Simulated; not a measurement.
# Mn6Ge6Zr, r2SCAN: a self-consistent calculation at fixed positions

Program: an electronic-structure code (development build), plane waves with its own PAW datasets. The cell is strained, with displaced atoms. It was generated, and needn't be a real material.

## Input

Lengths are in Å, energies in eV and positions fractional. Keys for the starting density, mixing and convergence are left out.

```yaml
crystal:
  lattice:
    - [2.669307, 4.430487, 0.008837]
    - [-2.607689, 4.394912, 0.059236]
    - [-0.079432, 0.061941, 8.098482]
  atoms:
    - { symbol: Mn, position: [0.503971, 0.489036, 0.258987] }
    - { symbol: Mn, position: [0.491324, 0.002196, 0.255352] }
    - { symbol: Mn, position: [0.002901, 0.498693, 0.257223] }
    - { symbol: Mn, position: [0.009943, 0.489159, 0.746474] }
    - { symbol: Mn, position: [0.496249, 0.00044, 0.751441] }
    - { symbol: Mn, position: [0.498066, 0.500534, 0.742544] }
    - { symbol: Ge, position: [0.326574, 0.337779, 0.497507] }
    - { symbol: Ge, position: [0.659974, 0.669685, 0.497763] }
    - { symbol: Zr, position: [0.993808, 0.000588, 0.496499] }
    - { symbol: Ge, position: [0.988474, 0.000217, 0.16087] }
    - { symbol: Ge, position: [0.003683, 0.003982, 0.839295] }
    - { symbol: Ge, position: [0.331869, 0.326829, 0.000297] }
    - { symbol: Ge, position: [0.665878, 0.668096, 0.002011] }
kpoints:
  mp_grid: { grid: [4, 4, 3], shift: [0.5, 0.5, 0.0] }
magnetization:
  spin_polarized: false
scf:
  occupations: { method: gaussian, width: 0.0951 }
  lower_state_search: "off"
hamiltonian:
  pseudopotentials: { kind: paw }
  xc: r2scan
basis:
  ecutwfc: 500
```

## Result

- Free energy: -53434.5648 eV per cell, -4110.3511 eV per atom (its zero depends on the PAW datasets)
- Energy extrapolated to zero smearing: -53434.4975 eV per cell
- Valence electrons: 186
- k-points at the start of the run: 24
- Spin: not polarised

Electrons near each atom are the smooth valence density's integral over a sphere (radii in Å: Mn 1.40, Ge 1.40, Zr 1.40). The spheres may overlap, only waves up to 11 Å⁻¹ are summed, and the values aren't ionic charges.

| Atom | Electrons |
|---|---|
| Mn 1 | 14.87 |
| Mn 2 | 14.87 |
| Mn 3 | 14.85 |
| Mn 4 | 14.81 |
| Mn 5 | 14.83 |
| Mn 6 | 14.82 |
| Ge 7 | 13.41 |
| Ge 8 | 13.37 |
| Zr 9 | 9.92 |
| Ge 10 | 13.06 |
| Ge 11 | 13.05 |
| Ge 12 | 13.12 |
| Ge 13 | 13.08 |

Long-wave Fourier components of the smooth valence density, as the integral over the cell of the density times exp(-iG·r), in electrons:

| h k l | d, Å | Re | Im |
|---|---|---|---|
| 0 0 1 | 8.097 | 0.52 | -0.81 |
| 1 0 0 | 4.556 | -16.8 | -1.52 |
| 0 1 0 | 4.501 | -16.3 | -2.25 |
| 1 1 0 | 4.412 | -17.2 | 0.02 |
| 0 0 2 | 4.048 | -29.8 | 2.55 |
| 1 0 -1 | 3.986 | 3.25 | 0.36 |
| 0 1 1 | 3.975 | 6.48 | -0.43 |
| 1 0 1 | 3.956 | 6.45 | 0.46 |
| 1 1 1 | 3.900 | 4.79 | -0.14 |
| 0 1 -1 | 3.893 | 6.42 | -0.54 |
| 1 1 -1 | 3.849 | 2.02 | -0.29 |
| 0 1 2 | 3.047 | -0.30 | 2.19 |
| 1 0 -2 | 3.040 | -2.05 | 1.56 |
| 1 0 2 | 3.013 | -0.02 | 0.62 |

This state isn't known to be the ground state. Spin polarisation was switched off, and a magnetic state may lie much lower.
